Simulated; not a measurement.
# IrCl6BaF6CdSn, r2SCAN: a self-consistent calculation at fixed positions

Program: an electronic-structure code (development build), plane waves with its own PAW datasets. The cell is a stack of two films. It was generated, and needn't be a real material.

## Input

Lengths are in Å, energies in eV and positions fractional. Keys for the starting density, mixing and convergence are left out.

```yaml
crystal:
  lattice:
    - [5.633517, -0.073138, 0.148396]
    - [-0.455556, 5.521191, -0.103619]
    - [0.2546, -0.166297, 9.935656]
  atoms:
    - { symbol: Ir, position: [0.922228, 0.493701, 0.181254] }
    - { symbol: Cl, position: [0.78708, 0.707307, 0.379473] }
    - { symbol: Cl, position: [0.205185, 0.404619, 0.323413] }
    - { symbol: Cl, position: [0.153746, 0.83873, 0.138455] }
    - { symbol: Cl, position: [0.88784, 0.176691, 0.59496] }
    - { symbol: Cl, position: [0.619056, 0.608449, 0.027171] }
    - { symbol: Cl, position: [0.652761, 0.18042, 0.226243] }
    - { symbol: Ba, position: [0.340457, 0.933446, 0.482007] }
    - { symbol: F, position: [0.180239, 0.630982, 0.945928] }
    - { symbol: F, position: [0.533217, 0.602168, 0.665298] }
    - { symbol: F, position: [0.369537, 0.217487, 0.80755] }
    - { symbol: F, position: [0.887328, 0.002872, 0.78308] }
    - { symbol: F, position: [0.003166, 0.51078, 0.709023] }
    - { symbol: F, position: [0.725885, 0.421453, 0.933392] }
    - { symbol: Cd, position: [0.534377, 0.813087, 0.857224] }
    - { symbol: Sn, position: [0.01926, 0.301236, 0.869937] }
kpoints:
  mp_grid: { grid: [3, 3, 2], shift: [0.5, 0.0, 0.5] }
magnetization:
  spin_polarized: false
scf:
  occupations: { method: fermi_dirac }
  lower_state_search: "off"
hamiltonian:
  pseudopotentials: { kind: paw }
  xc: r2scan
basis:
  ecutwfc: 500
```

## Result

- Free energy: -43579.2633 eV per cell, -2723.7040 eV per atom (its zero depends on the PAW datasets)
- Energy extrapolated to zero smearing: -43579.1541 eV per cell
- Valence electrons: 145
- k-points at the start of the run: 9
- Spin: not polarised

Electrons near each atom are the smooth valence density's integral over a sphere (radii in Å: Ir 1.40, Cl 1.28, Ba 1.40, F 0.96, Cd 1.40, Sn 1.40). The spheres may overlap, only waves up to 11 Å⁻¹ are summed, and the values aren't ionic charges.

| Atom | Electrons |
|---|---|
| Ir 1 | 16.08 |
| Cl 2 | 6.22 |
| Cl 3 | 6.28 |
| Cl 4 | 6.33 |
| Cl 5 | 6.21 |
| Cl 6 | 7.26 |
| Cl 7 | 6.33 |
| Ba 8 | 7.27 |
| F 9 | 6.76 |
| F 10 | 6.66 |
| F 11 | 6.68 |
| F 12 | 6.78 |
| F 13 | 6.72 |
| F 14 | 7.04 |
| Cd 15 | 18.74 |
| Sn 16 | 12.64 |

Long-wave Fourier components of the smooth valence density, as its integral over the cell times exp(-iG·r), in electrons:

| h k l | d, Å | Re | Im |
|---|---|---|---|
| 0 0 1 | 9.921 | 28.4 | 20.2 |
| 1 0 0 | 5.603 | 8.95 | 12.0 |
| 0 1 0 | 5.513 | -21.6 | 7.36 |
| 1 0 1 | 4.984 | 1.62 | -7.48 |
| 0 0 2 | 4.961 | -19.6 | 20.7 |
| 0 1 -1 | 4.887 | -13.2 | -5.32 |
| 1 0 -1 | 4.780 | 0.29 | 16.5 |
| 0 1 1 | 4.753 | -13.4 | 13.9 |
| 1 -1 0 | 4.128 | -18.0 | 16.0 |
| 1 -1 1 | 3.896 | -37.5 | 14.9 |
| 1 0 2 | 3.808 | -3.96 | -18.7 |
| 1 1 0 | 3.757 | -16.6 | -26.8 |
| 0 1 -2 | 3.749 | 4.47 | 0.68 |
| 1 -1 -1 | 3.732 | 16.9 | -7.27 |

This state isn't known to be the ground state.
